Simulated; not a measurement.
# K2SnCl6, a composed functional: a self-consistent calculation at fixed positions

Program: an electronic-structure code (development build), plane waves with its own PAW datasets. The cell matches entry 1010077 of the Crystallography Open Database, at 1.020 times its volume per atom.

## Input

Lengths are in Å, energies in eV and positions fractional. Keys for the starting density, mixing and convergence are left out.

```yaml
crystal:
  lattice:
    - [0.0, 5.013431, 5.013431]
    - [5.013431, 0.0, 5.013431]
    - [5.013431, 5.013431, 0.0]
  atoms:
    - { symbol: K, position: [0.25, 0.25, 0.25] }
    - { symbol: K, position: [0.75, 0.75, 0.75] }
    - { symbol: Sn, position: [0.0, 0.0, 0.0] }
    - { symbol: Cl, position: [0.755, 0.245, 0.245] }
    - { symbol: Cl, position: [0.245, 0.755, 0.245] }
    - { symbol: Cl, position: [0.245, 0.755, 0.755] }
    - { symbol: Cl, position: [0.755, 0.245, 0.755] }
    - { symbol: Cl, position: [0.245, 0.245, 0.755] }
    - { symbol: Cl, position: [0.755, 0.755, 0.245] }
kpoints:
  mp_grid: { grid: [3, 3, 3], shift: [0.0, 0.0, 0.0] }
magnetization:
  spin_polarized: false
scf:
  occupations: { method: gaussian, width: 0.0677 }
  lower_state_search: "off"
hamiltonian:
  pseudopotentials: { kind: paw }
  xc: { exchange: { slater: 0.66, rpbe: 0.34 }, correlation: lyp }
basis:
  ecutwfc: 420
```

## Result

- Free energy: -15182.4023 eV per cell, -1686.9336 eV per atom (its zero depends on the PAW datasets)
- Energy extrapolated to zero smearing: -15182.4023 eV per cell
- Valence electrons: 74
- k-points at the start of the run: 4
- Spin: not polarised

Electrons near each atom are the smooth valence density's integral over a sphere (radii in Å: K 1.40, Sn 1.40, Cl 1.28). The spheres may overlap, only waves up to 11 Å⁻¹ are summed, and the values aren't ionic charges.

| Atom | Electrons |
|---|---|
| K 1 | 7.76 |
| K 2 | 7.76 |
| Sn 3 | 12.30 |
| Cl 4 | 6.17 |
| Cl 5 | 6.17 |
| Cl 6 | 6.17 |
| Cl 7 | 6.17 |
| Cl 8 | 6.17 |
| Cl 9 | 6.17 |

Long-wave Fourier components of the smooth valence density, as its integral over the cell times exp(-iG·r), in electrons:

| h k l | d, Å | Re | Im |
|---|---|---|---|
| 0 0 1 | 5.789 | 12.7 | 0.00 |
| 0 1 0 | 5.789 | 12.7 | 0.00 |
| 1 0 0 | 5.789 | 12.7 | 0.00 |
| 1 1 1 | 5.789 | 12.7 | 0.00 |
| 0 1 1 | 5.013 | 8.10 | 0.00 |
| 1 0 1 | 5.013 | 8.10 | 0.00 |
| 1 1 0 | 5.013 | 8.10 | 0.00 |
| 0 1 -1 | 3.545 | 11.9 | 0.00 |
| 1 0 -1 | 3.545 | 11.9 | 0.00 |
| 1 1 2 | 3.545 | 11.9 | 0.00 |
| 1 2 1 | 3.545 | 11.9 | 0.00 |
| 1 -1 0 | 3.545 | 11.9 | 0.00 |
| 2 1 1 | 3.545 | 11.9 | 0.00 |
| 0 1 2 | 3.023 | 7.86 | 0.00 |

This state isn't known to be the ground state.
